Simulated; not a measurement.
# LiBC4N4, a composed functional: a self-consistent calculation at fixed positions

Program: an electronic-structure code (development build), plane waves with its own PAW datasets. The cell is a slab in vacuum. It was generated, and needn't be a real material.

## Input

Lengths are in Å, energies in eV and positions fractional. Keys for the starting density, mixing and convergence are left out.

```yaml
crystal:
  lattice:
    - [5.680138, 0.0, 0.0]
    - [0.009125, -7.938861, 0.0]
    - [0.0, 0.0, 19.75455301]
  atoms:
    - { symbol: Li, position: [0.491986, 0.577274, 0.43106837] }
    - { symbol: B, position: [0.001776, 0.08911, 0.43665697] }
    - { symbol: C, position: [0.152706, 0.581779, 0.56971945] }
    - { symbol: C, position: [0.830874, 0.250151, 0.43264556] }
    - { symbol: C, position: [0.179085, 0.081447, 0.5015698] }
    - { symbol: C, position: [0.826892, 0.922849, 0.43028055] }
    - { symbol: "N", position: [0.284747, 0.577913, 0.52001622] }
    - { symbol: "N", position: [0.720758, 0.377478, 0.43193396] }
    - { symbol: "N", position: [0.269251, 0.079109, 0.55236881] }
    - { symbol: "N", position: [0.715598, 0.786748, 0.43239203] }
kpoints:
  mp_grid: { grid: [3, 3, 1], shift: [0.0, 0.0, 0.0] }
magnetization:
  spin_polarized: false
scf:
  occupations: { method: fermi_dirac, width: 0.1153 }
  lower_state_search: "off"
hamiltonian:
  pseudopotentials: { kind: paw }
  xc: { exchange: r2scan, correlation: pbesol }
efield:
  axis: 3
  dipole_correction: true
  amplitude: 0.187
basis:
  ecutwfc: 500
```

## Result

- Free energy: -2909.6400 eV per cell, -290.9640 eV per atom (its zero depends on the PAW datasets)
- Energy extrapolated to zero smearing: -2909.5279 eV per cell
- Valence electrons: 42
- k-points at the start of the run: 5
- Spin: not polarised

Electrons near each atom are the smooth valence density's integral over a sphere (radii in Å: Li 1.40, B 1.15, C 1.06, N 1.02). The spheres may overlap, only waves up to 11 Å⁻¹ are summed, and the values aren't ionic charges.

| Atom | Electrons |
|---|---|
| Li 1 | 2.81 |
| B 2 | 3.16 |
| C 3 | 4.10 |
| C 4 | 4.61 |
| C 5 | 4.85 |
| C 6 | 4.33 |
| N 7 | 5.15 |
| N 8 | 5.21 |
| N 9 | 5.28 |
| N 10 | 5.05 |

Long-wave Fourier components of the smooth valence density, as its integral over the cell times exp(-iG·r), in electrons:

| h k l | d, Å | Re | Im |
|---|---|---|---|
| 0 0 1 | 19.755 | -38.7 | -5.58 |
| 0 0 2 | 9.877 | 29.7 | 9.58 |
| 0 1 0 | 7.939 | 0.58 | -0.68 |
| 0 1 1 | 7.366 | -1.13 | -0.09 |
| 0 1 -1 | 7.366 | -0.06 | 1.44 |
| 0 0 3 | 6.585 | -17.5 | -11.0 |
| 0 1 2 | 6.188 | 1.51 | 0.56 |
| 0 1 -2 | 6.188 | -0.27 | -1.89 |
| 1 0 0 | 5.680 | 3.07 | -0.06 |
| 1 0 1 | 5.459 | 6.50 | 0.93 |
| 1 0 -1 | 5.459 | -12.0 | 0.82 |
| 0 1 3 | 5.068 | -1.64 | -0.60 |
| 0 1 -3 | 5.068 | 0.32 | 1.87 |
| 0 0 4 | 4.939 | 5.06 | 9.63 |

This state isn't known to be the ground state.
